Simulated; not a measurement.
# Ni2S2Tl, a composed functional: a self-consistent calculation at fixed positions

Program: an electronic-structure code (development build), plane waves with its own PAW datasets. The cell is strained, with displaced atoms. It was generated, and needn't be a real material.

## Input

Lengths are in Å, energies in eV and positions fractional. Keys for the starting density, mixing and convergence are left out.

```yaml
crystal:
  lattice:
    - [0.009043, 3.782908, 0.096955]
    - [3.737401, 0.009043, 0.030363]
    - [1.822096, 1.732722, -6.712923]
  atoms:
    - { symbol: Ni, position: [0.749484, 0.240726, 0.509566] }
    - { symbol: Ni, position: [0.255866, 0.737566, 0.495067] }
    - { symbol: S, position: [0.388355, 0.358219, 0.27726] }
    - { symbol: S, position: [0.640432, 0.638792, 0.715475] }
    - { symbol: Tl, position: [0.99523, 0.00297, 0.996849] }
kpoints:
  mp_grid: { grid: [3, 3, 2], shift: [0, 0, 0] }
magnetization:
  spin_polarized: false
scf:
  occupations: { method: gaussian, width: 0.0372 }
hamiltonian:
  pseudopotentials: { kind: paw }
  xc:
    exchange: pbe
    correlation: pbe
    exx: { coeff: 0.189, omega: 0.25 }
basis:
  ecutwfc: 420
```

## Result

The hybrid ran on the mesh above. Its free energy and density were then corrected to a 5×5×3 mesh, by adding the change that a PBE run showed between the two meshes.

- Free energy: -24928.6226 eV per cell, -4985.7245 eV per atom (its zero depends on the PAW datasets)
- Valence electrons: 61
- k-points at the start of the run: 10
- Spin: not polarised

Electrons near each atom are the smooth valence density's integral over a sphere (radii in Å: Ni 1.38, S 1.32, Tl 1.40). The spheres may overlap, only waves up to 11 Å⁻¹ are summed, and the values aren't ionic charges.

| Atom | Electrons |
|---|---|
| Ni 1 | 17.69 |
| Ni 2 | 17.66 |
| S 3 | 5.28 |
| S 4 | 5.32 |
| Tl 5 | 11.16 |

Long-wave Fourier components of the smooth valence density, as its integral over the cell times exp(-iG·r), in electrons:

| h k l | d, Å | Re | Im |
|---|---|---|---|
| 0 0 1 | 6.769 | -24.5 | 0.66 |
| 1 0 0 | 3.688 | 2.86 | 0.69 |
| 0 1 0 | 3.617 | 3.57 | -0.23 |
| 1 0 1 | 3.594 | 3.64 | 0.69 |
| 0 1 1 | 3.588 | 5.51 | -0.03 |
| 0 0 2 | 3.385 | 30.6 | -0.80 |
| 1 0 -1 | 2.971 | 12.8 | -0.41 |
| 0 1 -1 | 2.901 | 9.94 | -0.39 |
| 0 1 2 | 2.857 | 7.95 | 0.26 |
| 1 0 2 | 2.829 | 12.6 | 0.17 |
| 1 1 1 | 2.663 | -15.5 | -1.00 |
| 1 -1 0 | 2.652 | -15.4 | 2.05 |
| 1 1 0 | 2.518 | 30.0 | 1.36 |
| 1 -1 -1 | 2.489 | 29.7 | -1.53 |

This state isn't known to be the ground state.
